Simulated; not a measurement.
# S4Nb2Sn2, PBEsol +U with spin-orbit coupling: a self-consistent calculation at fixed positions

Program: an electronic-structure code (development build), plane waves with its own PAW datasets. The cell matches entry 1524323 of the Crystallography Open Database, at 1.020 times its volume per atom.

## Input

Lengths are in Å, energies in eV and positions fractional. Keys for the starting density, mixing and convergence are left out.

```yaml
crystal:
  lattice:
    - [3.346347, 0.0, 0.0]
    - [-1.673174, 2.898023, 0.0]
    - [0.0, 0.0, 17.486779]
  atoms:
    - { symbol: S, position: [0.0, 0.0, 0.16] }
    - { symbol: S, position: [0.0, 0.0, 0.66] }
    - { symbol: S, position: [0.0, 0.0, 0.34] }
    - { symbol: S, position: [0.0, 0.0, 0.84] }
    - { symbol: Nb, position: [0.3333, 0.6667, 0.25], spin: 1, spin_axis: [0.0, 0.0, 1.0] }
    - { symbol: Nb, position: [0.6666, 0.3333, 0.75], spin: -1, spin_axis: [0.0, 0.0, 1.0] }
    - { symbol: Sn, position: [0.0, 0.0, 0.0] }
    - { symbol: Sn, position: [0.0, 0.0, 0.5] }
kpoints:
  mp_grid: { grid: [6, 6, 1], shift: [0.0, 0.0, 0.5] }
magnetization:
  noncollinear: true
  spin_orbit: true
scf:
  occupations: { method: gaussian, width: 0.1845 }
hamiltonian:
  pseudopotentials: { kind: paw_fr }
  xc: pbesol
  hubbard:
    projectors: all-electron-ortho-atomic
    sites: [{ species: Nb, l: d, u: 3.11, j: 0.62 }]
basis:
  ecutwfc: 420
```

## Result

- Free energy: -24437.9634 eV per cell, -3054.7454 eV per atom (its zero depends on the PAW datasets)
- Energy extrapolated to zero smearing: -24437.9348 eV per cell
- Valence electrons: 78
- k-points at the start of the run: 21
- Spin: spinor wavefunctions, with every site's spin moment under 0.01 μB

Electrons near each atom are the smooth valence density's integral over a sphere (radii in Å: S 1.32, Nb 1.40, Sn 1.40). The spheres may overlap, only waves up to 11 Å⁻¹ are summed, and the values aren't ionic charges.

| Atom | Electrons |
|---|---|
| S 1 | 5.46 |
| S 2 | 5.46 |
| S 3 | 5.46 |
| S 4 | 5.46 |
| Nb 5 | 11.46 |
| Nb 6 | 11.46 |
| Sn 7 | 12.08 |
| Sn 8 | 12.08 |

Eigenvalues of the Hubbard occupation matrices (spin and orbital together):

- Nb 5 4d: 0.36 0.36 0.37 0.37 0.41 0.42 0.44 0.44 0.53 0.53
- Nb 6 4d: 0.36 0.36 0.37 0.37 0.41 0.42 0.44 0.44 0.53 0.53

Long-wave Fourier components of the smooth valence density, as its integral over the cell times exp(-iG·r), in electrons:

| h k l | d, Å | Re | Im |
|---|---|---|---|
| 0 0 2 | 8.743 | -7.25 | 0.00 |
| 0 0 4 | 4.372 | 29.0 | 0.00 |
| 0 0 6 | 2.914 | 12.7 | 0.00 |
| 0 1 0 | 2.898 | 19.0 | 0.00 |
| 1 0 0 | 2.898 | 19.0 | 0.00 |
| 1 -1 0 | 2.898 | 19.0 | 0.00 |
| 0 1 1 | 2.859 | 11.1 | 0.00 |
| 0 1 -1 | 2.859 | -11.1 | 0.00 |
| 1 0 1 | 2.859 | -11.1 | 0.00 |
| 1 0 -1 | 2.859 | 11.1 | 0.00 |
| 1 -1 1 | 2.859 | 11.1 | 0.00 |
| 1 -1 -1 | 2.859 | -11.1 | 0.00 |
| 0 1 2 | 2.751 | 17.2 | 0.00 |
| 0 1 -2 | 2.751 | 17.2 | 0.00 |

This state isn't known to be the ground state.
